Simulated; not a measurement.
# AuEu, PBE: a self-consistent calculation at fixed positions

Program: an electronic-structure code (development build), plane waves with its own PAW datasets. The cell is a known structure type with other elements put in, then strained and with its atoms displaced. It was generated, and needn't be a real material.

## Input

Lengths are in Å, energies in eV and positions fractional. Keys for the starting density, mixing and convergence are left out.

```yaml
crystal:
  lattice:
    - [3.718215, 0.095265, -0.023226]
    - [0.095265, 3.765126, 0.069865]
    - [-0.023226, 0.069865, 3.733819]
  atoms:
    - { symbol: Au, position: [0.028232, 0.999238, 0.040315] }
    - { symbol: Eu, position: [0.554823, 0.509587, 0.493091] }
kpoints:
  mp_grid: { grid: [5, 5, 5], shift: [0.0, 0.0, 0.0] }
magnetization:
  spin_polarized: false
scf:
  occupations: { method: fermi_dirac }
  lower_state_search: "off"
hamiltonian:
  pseudopotentials: { kind: paw }
  xc: pbe
basis:
  ecutwfc: 420
```

## Result

- Free energy: -21910.7530 eV per cell, -10955.3765 eV per atom (its zero depends on the PAW datasets)
- Energy extrapolated to zero smearing: -21910.3171 eV per cell
- Valence electrons: 36
- k-points at the start of the run: 63
- Spin: not polarised

Electrons near each atom are the smooth valence density's integral over a sphere (radii in Å: Au 1.40, Eu 1.40). The spheres may overlap, only waves up to 11 Å⁻¹ are summed, and the values aren't ionic charges.

| Atom | Electrons |
|---|---|
| Au 1 | 17.82 |
| Eu 2 | 14.72 |

Long-wave Fourier components of the smooth valence density, as the integral over the cell of the density times exp(-iG·r), in electrons:

| h k l | d, Å | Re | Im |
|---|---|---|---|
| 0 1 0 | 3.759 | 2.47 | 0.76 |
| 0 0 1 | 3.732 | 2.01 | -3.98 |
| 1 0 0 | 3.714 | 2.90 | 1.41 |
| 1 1 0 | 2.713 | 18.5 | -5.26 |
| 0 1 1 | 2.700 | 18.9 | -2.75 |
| 1 0 -1 | 2.651 | 18.2 | -2.44 |
| 1 0 1 | 2.614 | 17.3 | -6.76 |
| 0 1 -1 | 2.600 | 18.1 | 1.73 |
| 1 -1 0 | 2.577 | 17.8 | -4.14 |
| 1 1 1 | 2.212 | 0.93 | -0.92 |
| 1 1 -1 | 2.177 | 1.81 | 3.60 |
| 1 -1 -1 | 2.157 | 1.48 | 2.72 |
| 1 -1 1 | 2.086 | 0.56 | -1.62 |
| 0 2 0 | 1.880 | 11.6 | -0.57 |

This state isn't known to be the ground state. Spin polarisation was switched off, and a magnetic state may lie much lower.
